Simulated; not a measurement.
# CrS2Li, a composed functional: a self-consistent calculation at fixed positions

Program: an electronic-structure code (development build), plane waves with its own PAW datasets. The cell is strained, with displaced atoms. It was generated, and needn't be a real material.

## Input

Lengths are in Å, energies in eV and positions fractional. Keys for the starting density, mixing and convergence are left out.

```yaml
crystal:
  lattice:
    - [1.830397, 3.042966, -0.083242]
    - [-1.746444, 2.994495, -0.068396]
    - [-0.025862, -0.152501, 6.331297]
  atoms:
    - { symbol: Cr, position: [0.977189, 0.991696, 0.005944], spin: 3.0 }
    - { symbol: S, position: [0.280477, 0.343589, 0.224391] }
    - { symbol: S, position: [0.543158, 0.654959, 0.742788] }
    - { symbol: Li, position: [0.011679, 0.959985, 0.463976] }
kpoints:
  mp_grid: { grid: [6, 6, 3], shift: [0, 0, 0] }
magnetization:
  spin_polarized: true
scf:
  occupations: { method: fermi_dirac }
hamiltonian:
  pseudopotentials: { kind: paw }
  xc: { exchange: pbe, correlation: pbe, exx: { coeff: 0.169 } }
basis:
  ecutwfc: 420
```

## Result

- Free energy: -5390.8380 eV per cell, -1347.7095 eV per atom (its zero depends on the PAW datasets)
- Energy extrapolated to zero smearing: -5390.8379 eV per cell
- Valence electrons: 29
- k-points at the start of the run: 56
- Spin: collinear
- Total spin moment of the cell: about 3.0 μB

Electrons near each atom are the smooth valence density's integral over a sphere (radii in Å: Cr 1.40, S 1.32, Li 1.40). The spheres may overlap, only waves up to 11 Å⁻¹ are summed, and the values aren't ionic charges. The spin moments are the program's own, from other spheres that don't overlap.

| Atom | Electrons | Spin moment, μB |
|---|---|---|
| Cr 1 | 13.05 | 2.86 |
| S 2 | 5.45 | -0.08 |
| S 3 | 5.29 | -0.12 |
| Li 4 | 2.80 | 0.00 |

Long-wave Fourier components of the smooth valence density, as the integral over the cell of the density times exp(-iG·r), in electrons:

| h k l | d, Å | Re | Im |
|---|---|---|---|
| 0 0 1 | 6.325 | 10.6 | -0.92 |
| 0 0 2 | 3.163 | 5.59 | -1.08 |
| 1 0 0 | 3.113 | 8.02 | -0.86 |
| 0 1 0 | 3.040 | 8.12 | 0.93 |
| 1 1 0 | 3.015 | 9.91 | 1.50 |
| 1 0 -1 | 2.829 | 10.0 | 3.60 |
| 1 1 -1 | 2.775 | 2.79 | 0.12 |
| 0 1 -1 | 2.760 | 10.5 | 0.37 |
| 1 0 1 | 2.759 | 4.24 | -1.52 |
| 0 1 1 | 2.720 | 3.40 | -1.07 |
| 1 1 1 | 2.671 | 10.0 | 3.10 |
| 1 0 -2 | 2.255 | 10.4 | 1.47 |
| 1 1 -2 | 2.238 | 8.93 | 1.60 |
| 0 1 -2 | 2.212 | 10.3 | 0.35 |

This state isn't known to be the ground state. A hybrid can settle in a wrong state on a partly filled d or f shell, so these values are doubtful.
